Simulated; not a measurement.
# WI6, PBE: a self-consistent calculation at fixed positions

Program: an electronic-structure code (development build), plane waves with its own PAW datasets. The cell is a known structure type with other elements put in, then strained and with its atoms displaced. It was generated, and needn't be a real material.

## Input

Lengths are in Å, energies in eV and positions fractional. Keys for the starting density, mixing and convergence are left out.

```yaml
crystal:
  lattice:
    - [3.551547, 6.193576, 0.005758]
    - [-3.585903, 6.213412, -0.000637]
    - [-3.56861, 2.080446, 6.503584]
  atoms:
    - { symbol: W, position: [0.050292, 0.963592, 0.006568] }
    - { symbol: I, position: [0.371223, 0.881624, 0.205224] }
    - { symbol: I, position: [0.802009, 0.11896, 0.227469] }
    - { symbol: I, position: [0.104518, 0.530163, 0.246322] }
    - { symbol: I, position: [0.595383, 0.167252, 0.747742] }
    - { symbol: I, position: [0.244236, 0.833596, 0.782576] }
    - { symbol: I, position: [0.919627, 0.452331, 0.758952] }
kpoints:
  mp_grid: { grid: [3, 4, 3], shift: [0.0, 0.0, 0.5] }
magnetization:
  spin_polarized: false
scf:
  occupations: { method: fermi_dirac }
  lower_state_search: "off"
hamiltonian:
  pseudopotentials: { kind: paw }
  xc: pbe
basis:
  ecutwfc: 420
```

## Result

- Free energy: -55461.6846 eV per cell, -7923.0978 eV per atom (its zero depends on the PAW datasets)
- Energy extrapolated to zero smearing: -55461.6463 eV per cell
- Valence electrons: 116
- k-points at the start of the run: 19
- Spin: not polarised

Electrons near each atom are the smooth valence density's integral over a sphere (radii in Å: W 1.40, I 1.40). The spheres may overlap, only waves up to 11 Å⁻¹ are summed, and the values aren't ionic charges.

| Atom | Electrons |
|---|---|
| W 1 | 12.58 |
| I 2 | 15.20 |
| I 3 | 15.13 |
| I 4 | 15.11 |
| I 5 | 15.03 |
| I 6 | 15.17 |
| I 7 | 15.09 |

Long-wave Fourier components of the smooth valence density, as its integral over the cell times exp(-iG·r), in electrons:

| h k l | d, Å | Re | Im |
|---|---|---|---|
| 0 0 1 | 6.506 | 22.2 | 0.02 |
| 1 1 0 | 5.911 | 18.2 | -0.38 |
| 0 1 1 | 5.908 | 23.1 | -0.07 |
| 1 0 0 | 5.888 | 18.3 | -8.29 |
| 1 1 1 | 5.237 | 20.4 | -5.51 |
| 0 1 0 | 5.237 | 18.0 | 0.74 |
| 1 0 -1 | 5.212 | 15.8 | -1.54 |
| 1 1 -1 | 3.834 | 6.58 | -5.18 |
| 0 1 2 | 3.833 | 2.79 | -1.13 |
| 1 0 1 | 3.831 | 2.46 | -10.9 |
| 1 2 1 | 3.587 | -27.7 | 0.47 |
| 2 1 0 | 3.570 | -18.3 | -3.04 |
| 1 -1 -1 | 3.569 | -27.3 | 1.10 |
| 0 1 -1 | 3.305 | 5.96 | 9.66 |

This state isn't known to be the ground state.
